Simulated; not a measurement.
# RhLa2In8, r2SCAN: a self-consistent calculation at fixed positions

Program: an electronic-structure code (development build), plane waves with its own PAW datasets. The cell matches entry 4000241 of the Crystallography Open Database, at 0.974 times its volume per atom.

## Input

Lengths are in Å, energies in eV and positions fractional. Keys for the starting density, mixing and convergence are left out.

```yaml
crystal:
  lattice:
    - [4.656375, 0.0, 0.0]
    - [0.0, 4.656375, 0.0]
    - [0.0, 0.0, 12.234629]
  atoms:
    - { symbol: Rh, position: [0.0, 0.0, 0.0] }
    - { symbol: La, position: [0.0, 0.0, 0.30627] }
    - { symbol: La, position: [0.0, 0.0, 0.69373] }
    - { symbol: In, position: [0.5, 0.0, 0.5] }
    - { symbol: In, position: [0.0, 0.5, 0.5] }
    - { symbol: In, position: [0.5, 0.0, 0.11788] }
    - { symbol: In, position: [0.0, 0.5, 0.11788] }
    - { symbol: In, position: [0.5, 0.0, 0.88212] }
    - { symbol: In, position: [0.0, 0.5, 0.88212] }
    - { symbol: In, position: [0.5, 0.5, 0.30368] }
    - { symbol: In, position: [0.5, 0.5, 0.69632] }
kpoints:
  mp_grid: { grid: [4, 4, 2], shift: [0.5, 0.5, 0.5] }
magnetization:
  spin_polarized: false
scf:
  occupations: { method: fermi_dirac }
  lower_state_search: "off"
hamiltonian:
  pseudopotentials: { kind: paw }
  xc: r2scan
basis:
  ecutwfc: 500
```

## Result

- Free energy: -63845.6097 eV per cell, -5804.1463 eV per atom (its zero depends on the PAW datasets)
- Energy extrapolated to zero smearing: -63845.5543 eV per cell
- Valence electrons: 143
- k-points at the start of the run: 3
- Spin: not polarised

Electrons near each atom are the smooth valence density's integral over a sphere (radii in Å: Rh 1.40, La 1.40, In 1.40). The spheres may overlap, only waves up to 11 Å⁻¹ are summed, and the values aren't ionic charges.

| Atom | Electrons |
|---|---|
| Rh 1 | 16.39 |
| La 2 | 8.29 |
| La 3 | 8.29 |
| In 4 | 11.46 |
| In 5 | 11.46 |
| In 6 | 11.54 |
| In 7 | 11.54 |
| In 8 | 11.54 |
| In 9 | 11.54 |
| In 10 | 11.49 |
| In 11 | 11.49 |

Long-wave Fourier components of the smooth valence density, as its integral over the cell times exp(-iG·r), in electrons:

| h k l | d, Å | Re | Im |
|---|---|---|---|
| 0 0 1 | 12.235 | 13.0 | 0.00 |
| 0 0 2 | 6.117 | 11.3 | 0.00 |
| 0 1 0 | 4.656 | 7.72 | 0.00 |
| 1 0 0 | 4.656 | 7.72 | 0.00 |
| 0 1 1 | 4.352 | 15.6 | 0.00 |
| 0 1 -1 | 4.352 | 15.6 | 0.00 |
| 1 0 1 | 4.352 | 15.6 | 0.00 |
| 1 0 -1 | 4.352 | 15.6 | 0.00 |
| 0 0 3 | 4.078 | -1.87 | 0.00 |
| 0 1 2 | 3.705 | 18.3 | 0.00 |
| 0 1 -2 | 3.705 | 18.3 | 0.00 |
| 1 0 2 | 3.705 | 18.3 | 0.00 |
| 1 0 -2 | 3.705 | 18.3 | 0.00 |
| 1 1 0 | 3.293 | -12.1 | 0.00 |

This state isn't known to be the ground state.
